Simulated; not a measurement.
# As4Nb4Pd2, r2SCAN +U: a self-consistent calculation at fixed positions

Program: an electronic-structure code (development build), plane waves with its own PAW datasets. The cell is a known structure type with other elements put in, then strained and with its atoms displaced. It was generated, and needn't be a real material.

## Input

Lengths are in Å, energies in eV and positions fractional. Keys for the starting density, mixing and convergence are left out.

```yaml
crystal:
  lattice:
    - [5.672612, -0.117543, -0.004242]
    - [2.964835, -6.225855, -0.141498]
    - [0.003938, -0.118337, -5.457288]
  atoms:
    - { symbol: As, position: [0.276151, 0.77291, 0.747268] }
    - { symbol: As, position: [0.7268, 0.194159, 0.244212] }
    - { symbol: As, position: [0.021567, 0.246589, 0.233183] }
    - { symbol: As, position: [0.942519, 0.779944, 0.716311] }
    - { symbol: Nb, position: [0.49384, 0.147779, 0.726182], spin: 1.0 }
    - { symbol: Nb, position: [0.601419, 0.853209, 0.276709], spin: 1.0 }
    - { symbol: Pd, position: [0.997904, 0.989278, 0.968039], spin: 1.0 }
    - { symbol: Pd, position: [0.014081, 0.010482, 0.531984], spin: 1.0 }
    - { symbol: Nb, position: [0.751674, 0.545013, 0.792527], spin: 1.0 }
    - { symbol: Nb, position: [0.302549, 0.434936, 0.24637], spin: 1.0 }
  symmetry: { detect: false, time_reversal: true }
kpoints:
  mp_grid: { grid: [4, 3, 4], shift: [0.5, 0.5, 0.5] }
magnetization:
  spin_polarized: true
scf:
  occupations: { method: fermi_dirac }
  lower_state_search: "off"
hamiltonian:
  pseudopotentials: { kind: paw }
  xc: r2scan
  hubbard:
    projectors: all-electron-ortho-atomic
    sites: [{ species: Pd, l: d, u_eff: 1.5 }]
basis:
  ecutwfc: 500
```

## Result

- Free energy: -51663.9962 eV per cell, -5166.3996 eV per atom (its zero depends on the PAW datasets)
- Energy extrapolated to zero smearing: -51663.8941 eV per cell
- Valence electrons: 148
- k-points at the start of the run: 24
- Spin: collinear
- Total spin moment of the cell: about 0.1 μB

Electrons near each atom are the smooth valence density's integral over a sphere (radii in Å: As 1.40, Nb 1.40, Pd 1.40). The spheres may overlap, only waves up to 11 Å⁻¹ are summed, and the values aren't ionic charges. The spin moments are the program's own, from other spheres that don't overlap.

| Atom | Electrons | Spin moment, μB |
|---|---|---|
| As 1 | 16.43 | 0.00 |
| As 2 | 16.06 | 0.00 |
| As 3 | 15.40 | 0.00 |
| As 4 | 16.24 | 0.00 |
| Nb 5 | 11.06 | -0.35 |
| Nb 6 | 10.98 | 0.42 |
| Pd 7 | 18.55 | -0.01 |
| Pd 8 | 18.94 | 0.00 |
| Nb 9 | 11.28 | -0.22 |
| Nb 10 | 11.40 | 0.17 |

Long-wave Fourier components of the smooth valence density, as its integral over the cell times exp(-iG·r), in electrons:

| h k l | d, Å | Re | Im |
|---|---|---|---|
| 0 1 0 | 6.159 | 34.0 | -0.87 |
| 0 0 1 | 5.453 | -1.44 | 5.71 |
| 1 1 0 | 5.233 | 30.5 | 6.52 |
| 1 0 0 | 5.070 | 29.8 | 7.85 |
| 0 1 1 | 4.175 | -42.9 | 3.16 |
| 0 1 -1 | 3.996 | 33.5 | -6.93 |
| 1 1 1 | 3.812 | -3.77 | 3.99 |
| 1 0 -1 | 3.747 | -5.16 | -3.38 |
| 1 1 -1 | 3.741 | 7.92 | -9.35 |
| 1 0 1 | 3.680 | 7.84 | 7.66 |
| 1 2 0 | 3.393 | 23.5 | 2.75 |
| 1 -1 0 | 3.261 | 14.0 | 2.37 |
| 0 2 0 | 3.079 | -7.09 | 1.06 |
| 1 2 1 | 2.929 | -35.1 | 10.9 |

This state isn't known to be the ground state.
